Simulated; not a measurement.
# ThGa2, a composed functional: a self-consistent calculation at fixed positions

Program: an electronic-structure code (development build), plane waves with its own PAW datasets. The cell is a known structure type with other elements put in, at an estimated volume. It was generated, and needn't be a real material.

## Input

Lengths are in Å, energies in eV and positions fractional. Keys for the starting density, mixing and convergence are left out.

```yaml
crystal:
  lattice:
    - [2.242989, 3.884969, 0.0]
    - [-2.242989, 3.884969, 0.0]
    - [0.0, 0.0, 4.294279]
  atoms:
    - { symbol: Th, position: [0.0, 0.0, 0.0] }
    - { symbol: Ga, position: [0.3333, 0.3334, 0.5] }
    - { symbol: Ga, position: [0.6666, 0.6667, 0.5] }
kpoints:
  mp_grid: { grid: [3, 3, 3], shift: [0, 0, 0] }
magnetization:
  spin_polarized: false
scf:
  occupations: { method: methfessel_paxton, width: 0.0546 }
hamiltonian:
  pseudopotentials: { kind: paw }
  xc: { exchange: pbe, correlation: pbe, exx: { coeff: 0.183 } }
basis:
  ecutwfc: 420
```

## Result

The hybrid ran on the mesh above. Its free energy and density were then corrected to a 5×5×4 mesh, by adding the change that a PBE run showed between the two meshes.

- Free energy: -20801.3071 eV per cell, -6933.7690 eV per atom (its zero depends on the PAW datasets)
- Valence electrons: 38
- k-points at the start of the run: 8
- Spin: not polarised

Electrons near each atom are the smooth valence density's integral over a sphere (radii in Å: Th 1.40, Ga 1.40). The spheres may overlap, only waves up to 11 Å⁻¹ are summed, and the values aren't ionic charges.

| Atom | Electrons |
|---|---|
| Th 1 | 8.35 |
| Ga 2 | 12.05 |
| Ga 3 | 12.05 |

Long-wave Fourier components of the smooth valence density, as its integral over the cell times exp(-iG·r), in electrons:

| h k l | d, Å | Re | Im |
|---|---|---|---|
| 0 0 1 | 4.294 | -14.8 | 0.00 |
| 0 1 0 | 3.885 | -4.63 | 0.00 |
| 1 0 0 | 3.885 | -4.63 | 0.00 |
| 1 1 0 | 3.885 | -4.62 | 0.00 |
| 0 1 1 | 2.881 | 12.2 | 0.00 |
| 0 1 -1 | 2.881 | 12.2 | 0.00 |
| 1 0 1 | 2.881 | 12.2 | 0.00 |
| 1 0 -1 | 2.881 | 12.2 | 0.00 |
| 1 1 1 | 2.881 | 12.2 | 0.00 |
| 1 1 -1 | 2.881 | 12.2 | 0.00 |
| 1 -1 0 | 2.243 | 16.8 | 0.01 |
| 1 2 0 | 2.243 | 16.8 | 0.00 |
| 2 1 0 | 2.243 | 16.8 | 0.00 |
| 0 0 2 | 2.147 | 16.0 | 0.00 |

This state isn't known to be the ground state.
